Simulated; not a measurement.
# Ni3SmB2, PBEsol: a self-consistent calculation at fixed positions

Program: an electronic-structure code (development build), plane waves with its own PAW datasets. The cell is a known structure type with other elements put in, at an estimated volume. It was generated, and needn't be a real material.

## Input

Lengths are in Å, energies in eV and positions fractional. Keys for the starting density, mixing and convergence are left out.

```yaml
crystal:
  lattice:
    - [5.107059, 0.0, 0.0]
    - [-2.553529, 4.422843, 0.0]
    - [0.0, 0.0, 2.993276]
  atoms:
    - { symbol: Ni, position: [0.5, 0.0, 0.5] }
    - { symbol: Ni, position: [0.5, 0.5, 0.5] }
    - { symbol: Ni, position: [0.0, 0.5, 0.5] }
    - { symbol: Sm, position: [0.0, 0.0, 0.0] }
    - { symbol: B, position: [0.3333, 0.6667, 0.0] }
    - { symbol: B, position: [0.6666, 0.3333, 0.0] }
kpoints:
  mp_grid: { grid: [4, 4, 6], shift: [0.0, 0.0, 0.0] }
magnetization:
  spin_polarized: false
scf:
  occupations: { method: cold, width: 0.0147 }
  lower_state_search: "off"
hamiltonian:
  pseudopotentials: { kind: paw }
  xc: pbesol
basis:
  ecutwfc: 420
```

## Result

- Free energy: -25862.9903 eV per cell, -4310.4984 eV per atom (its zero depends on the PAW datasets)
- Energy extrapolated to zero smearing: -25862.9899 eV per cell
- Valence electrons: 76
- k-points at the start of the run: 28
- Spin: not polarised

Electrons near each atom are the smooth valence density's integral over a sphere (radii in Å: Ni 1.38, Sm 1.40, B 1.15). The spheres may overlap, only waves up to 11 Å⁻¹ are summed, and the values aren't ionic charges.

| Atom | Electrons |
|---|---|
| Ni 1 | 18.23 |
| Ni 2 | 18.23 |
| Ni 3 | 18.23 |
| Sm 4 | 13.83 |
| B 5 | 2.86 |
| B 6 | 2.86 |

Long-wave Fourier components of the smooth valence density, as its integral over the cell times exp(-iG·r), in electrons:

| h k l | d, Å | Re | Im |
|---|---|---|---|
| 0 1 0 | 4.423 | -6.07 | 0.00 |
| 1 0 0 | 4.423 | -6.07 | 0.00 |
| 1 -1 0 | 4.423 | -6.07 | 0.00 |
| 0 0 1 | 2.993 | -29.4 | 0.00 |
| 1 1 0 | 2.554 | -3.34 | 0.00 |
| 1 -2 0 | 2.554 | -3.34 | 0.00 |
| 2 -1 0 | 2.554 | -3.34 | 0.00 |
| 0 1 1 | 2.479 | 18.3 | 0.00 |
| 0 1 -1 | 2.479 | 18.3 | 0.00 |
| 1 0 1 | 2.479 | 18.3 | 0.00 |
| 1 0 -1 | 2.479 | 18.3 | 0.00 |
| 1 -1 1 | 2.479 | 18.3 | 0.00 |
| 1 -1 -1 | 2.479 | 18.3 | 0.00 |
| 0 2 0 | 2.211 | 39.1 | 0.00 |

This state isn't known to be the ground state.
